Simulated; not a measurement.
# N4Be4Ca2, PBE: a self-consistent calculation at fixed positions

Program: an electronic-structure code (development build), plane waves with its own PAW datasets. The cell matches entry 1535033 of the Crystallography Open Database, at 1.043 times its volume per atom.

## Input

Lengths are in Å, energies in eV and positions fractional. Keys for the starting density, mixing and convergence are left out.

```yaml
crystal:
  lattice:
    - [-2.819835, 2.819835, 3.488199]
    - [2.819835, -2.819835, 3.488199]
    - [2.819835, 2.819835, -3.488199]
  atoms:
    - { symbol: "N", position: [0.3312, 0.8312, 0.1624] }
    - { symbol: "N", position: [0.8312, 0.6688, 0.5] }
    - { symbol: "N", position: [0.6688, 0.1688, 0.8376] }
    - { symbol: "N", position: [0.1688, 0.3312, 0.5] }
    - { symbol: Be, position: [0.8794, 0.3794, 0.2588] }
    - { symbol: Be, position: [0.3794, 0.1206, 0.5] }
    - { symbol: Be, position: [0.1206, 0.6206, 0.7412] }
    - { symbol: Be, position: [0.6206, 0.8794, 0.5] }
    - { symbol: Ca, position: [0.25, 0.25, 0.0] }
    - { symbol: Ca, position: [0.75, 0.75, 0.0] }
kpoints:
  mp_grid: { grid: [4, 4, 5], shift: [0.0, 0.0, 0.5] }
magnetization:
  spin_polarized: false
scf:
  occupations: { method: fermi_dirac }
  lower_state_search: "off"
hamiltonian:
  pseudopotentials: { kind: paw }
  xc: pbe
basis:
  ecutwfc: 420
```

## Result

- Free energy: -5551.5088 eV per cell, -555.1509 eV per atom (its zero depends on the PAW datasets)
- Energy extrapolated to zero smearing: -5551.5088 eV per cell
- Valence electrons: 48
- k-points at the start of the run: 27
- Spin: not polarised

Electrons near each atom are the smooth valence density's integral over a sphere (radii in Å: N 1.02, Be 1.31, Ca 1.40). The spheres may overlap, only waves up to 11 Å⁻¹ are summed, and the values aren't ionic charges.

| Atom | Electrons |
|---|---|
| N 1 | 5.03 |
| N 2 | 5.03 |
| N 3 | 5.03 |
| N 4 | 5.03 |
| Be 5 | 3.72 |
| Be 6 | 3.72 |
| Be 7 | 3.72 |
| Be 8 | 3.72 |
| Ca 9 | 8.49 |
| Ca 10 | 8.49 |

Long-wave Fourier components of the smooth valence density, as its integral over the cell times exp(-iG·r), in electrons:

| h k l | d, Å | Re | Im |
|---|---|---|---|
| 0 0 1 | 3.988 | 7.76 | 0.00 |
| 1 -1 0 | 3.988 | 7.76 | 0.00 |
| 1 1 -1 | 3.488 | 6.41 | 0.00 |
| 1 -1 1 | 2.820 | 3.76 | 0.00 |
| 1 -1 -1 | 2.820 | 3.76 | 0.00 |
| 0 2 -1 | 2.626 | -13.8 | 0.00 |
| 1 1 0 | 2.626 | -13.8 | 0.00 |
| 1 1 -2 | 2.626 | -13.8 | 0.00 |
| 2 0 -1 | 2.626 | -13.8 | 0.00 |
| 0 1 1 | 2.372 | 7.53 | 0.00 |
| 0 1 -2 | 2.372 | -7.53 | 0.00 |
| 1 0 1 | 2.372 | -7.53 | 0.00 |
| 1 0 -2 | 2.372 | 7.53 | 0.00 |
| 1 -2 0 | 2.372 | -7.53 | 0.00 |

This state isn't known to be the ground state.
